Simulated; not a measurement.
# Co2O6BaS, PBE: a self-consistent calculation at fixed positions

Program: an electronic-structure code (development build), plane waves with its own PAW datasets. The cell is a known structure type with other elements put in, then strained and with its atoms displaced. It was generated, and needn't be a real material.

## Input

Lengths are in Å, energies in eV and positions fractional. Keys for the starting density, mixing and convergence are left out.

```yaml
crystal:
  lattice:
    - [3.719917, 0.062655, 0.01494]
    - [0.062655, 3.859657, -0.017903]
    - [0.029173, -0.034959, 7.517515]
  atoms:
    - { symbol: Co, position: [0.484305, 0.550458, 0.24839] }
    - { symbol: Co, position: [0.492135, 0.484973, 0.748902] }
    - { symbol: O, position: [0.487671, 0.012346, 0.206383] }
    - { symbol: O, position: [0.019824, 0.491312, 0.222061] }
    - { symbol: O, position: [0.5331, 0.013117, 0.772672] }
    - { symbol: O, position: [0.012332, 0.501128, 0.784577] }
    - { symbol: Ba, position: [0.011008, 0.010072, 9.6e-05] }
    - { symbol: S, position: [0.028092, 0.999291, 0.496598] }
    - { symbol: O, position: [0.46682, 0.465145, 0.996189] }
    - { symbol: O, position: [0.543732, 0.492787, 0.515715] }
kpoints:
  mp_grid: { grid: [5, 5, 3], shift: [0.0, 0.5, 0.0] }
magnetization:
  spin_polarized: false
scf:
  occupations: { method: fermi_dirac }
  lower_state_search: "off"
hamiltonian:
  pseudopotentials: { kind: paw }
  xc: pbe
basis:
  ecutwfc: 420
```

## Result

- Free energy: -20497.9557 eV per cell, -2049.7956 eV per atom (its zero depends on the PAW datasets)
- Energy extrapolated to zero smearing: -20497.7733 eV per cell
- Valence electrons: 86
- k-points at the start of the run: 38
- Spin: not polarised

Electrons near each atom are the smooth valence density's integral over a sphere (radii in Å: Co 1.39, O 0.95, Ba 1.40, S 1.32). The spheres may overlap, only waves up to 11 Å⁻¹ are summed, and the values aren't ionic charges.

| Atom | Electrons |
|---|---|
| Co 1 | 17.73 |
| Co 2 | 18.24 |
| O 3 | 5.62 |
| O 4 | 5.63 |
| O 5 | 5.58 |
| O 6 | 5.63 |
| Ba 7 | 7.69 |
| S 8 | 4.67 |
| O 9 | 5.68 |
| O 10 | 5.49 |

Long-wave Fourier components of the smooth valence density, as its integral over the cell times exp(-iG·r), in electrons:

| h k l | d, Å | Re | Im |
|---|---|---|---|
| 0 0 1 | 7.517 | 7.81 | 0.70 |
| 0 1 0 | 3.858 | -28.1 | 0.33 |
| 0 0 2 | 3.759 | -27.2 | -1.87 |
| 1 0 0 | 3.718 | -28.3 | -2.99 |
| 0 1 -1 | 3.446 | -3.71 | -0.17 |
| 0 1 1 | 3.419 | 6.58 | -2.34 |
| 1 0 1 | 3.344 | -1.23 | -2.86 |
| 1 0 -1 | 3.322 | 3.30 | -1.48 |
| 1 1 0 | 2.723 | 19.3 | 1.06 |
| 0 1 -2 | 2.705 | 19.8 | -2.82 |
| 0 1 2 | 2.679 | 19.5 | -3.23 |
| 1 0 2 | 2.654 | 19.5 | 4.04 |
| 1 -1 0 | 2.634 | 18.4 | 3.41 |
| 1 0 -2 | 2.633 | 19.8 | -0.71 |

This state isn't known to be the ground state.
